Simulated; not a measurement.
# Li2Cl6Pb, PBE: a self-consistent calculation at fixed positions

Program: an electronic-structure code (development build), plane waves with its own PAW datasets. The cell is a known structure type with other elements put in, then strained and with its atoms displaced. It was generated, and needn't be a real material.

## Input

Lengths are in Å, energies in eV and positions fractional. Keys for the starting density, mixing and convergence are left out.

```yaml
crystal:
  lattice:
    - [0.052434, 4.746107, 4.820509]
    - [4.724205, 0.034258, 4.838685]
    - [4.747444, 4.787523, 0.011019]
  atoms:
    - { symbol: Li, position: [0.240812, 0.270293, 0.251349] }
    - { symbol: Li, position: [0.762797, 0.738899, 0.740548] }
    - { symbol: Cl, position: [0.783208, 0.229988, 0.222573] }
    - { symbol: Cl, position: [0.250577, 0.768717, 0.214774] }
    - { symbol: Cl, position: [0.245068, 0.761527, 0.753544] }
    - { symbol: Cl, position: [0.759569, 0.248482, 0.739812] }
    - { symbol: Cl, position: [0.220384, 0.257703, 0.75879] }
    - { symbol: Cl, position: [0.782231, 0.74895, 0.233145] }
    - { symbol: Pb, position: [0.024343, 0.98927, 0.000566] }
kpoints:
  mp_grid: { grid: [4, 4, 3], shift: [0.0, 0.5, 0.0] }
magnetization:
  spin_polarized: false
scf:
  occupations: { method: fermi_dirac }
  lower_state_search: "off"
hamiltonian:
  pseudopotentials: { kind: paw }
  xc: pbe
basis:
  ecutwfc: 420
```

## Result

- Free energy: -18796.7266 eV per cell, -2088.5252 eV per atom (its zero depends on the PAW datasets)
- Energy extrapolated to zero smearing: -18796.7266 eV per cell
- Valence electrons: 62
- k-points at the start of the run: 24
- Spin: not polarised

Electrons near each atom are the smooth valence density's integral over a sphere (radii in Å: Li 1.40, Cl 1.28, Pb 1.40). The spheres may overlap, only waves up to 11 Å⁻¹ are summed, and the values aren't ionic charges.

| Atom | Electrons |
|---|---|
| Li 1 | 2.09 |
| Li 2 | 2.09 |
| Cl 3 | 6.43 |
| Cl 4 | 6.52 |
| Cl 5 | 6.37 |
| Cl 6 | 6.26 |
| Cl 7 | 6.37 |
| Cl 8 | 6.32 |
| Pb 9 | 13.00 |

Long-wave Fourier components of the smooth valence density, as its integral over the cell times exp(-iG·r), in electrons:

| h k l | d, Å | Re | Im |
|---|---|---|---|
| 1 1 1 | 5.535 | 13.8 | -0.84 |
| 0 0 1 | 5.518 | 13.9 | 0.28 |
| 0 1 0 | 5.481 | 12.2 | 0.68 |
| 1 0 0 | 5.453 | 15.2 | -1.74 |
| 1 1 0 | 4.824 | 17.2 | -2.02 |
| 1 0 1 | 4.749 | 16.9 | -2.84 |
| 0 1 1 | 4.709 | 17.1 | 0.62 |
| 0 1 -1 | 3.387 | 3.75 | 2.00 |
| 2 1 1 | 3.382 | 3.66 | -2.81 |
| 1 2 1 | 3.380 | 3.65 | -0.42 |
| 1 1 2 | 3.371 | 3.91 | -2.89 |
| 1 0 -1 | 3.359 | 4.00 | -1.19 |
| 1 -1 0 | 3.317 | 3.44 | -0.90 |
| 2 2 1 | 2.906 | 5.51 | -1.23 |

This state isn't known to be the ground state.
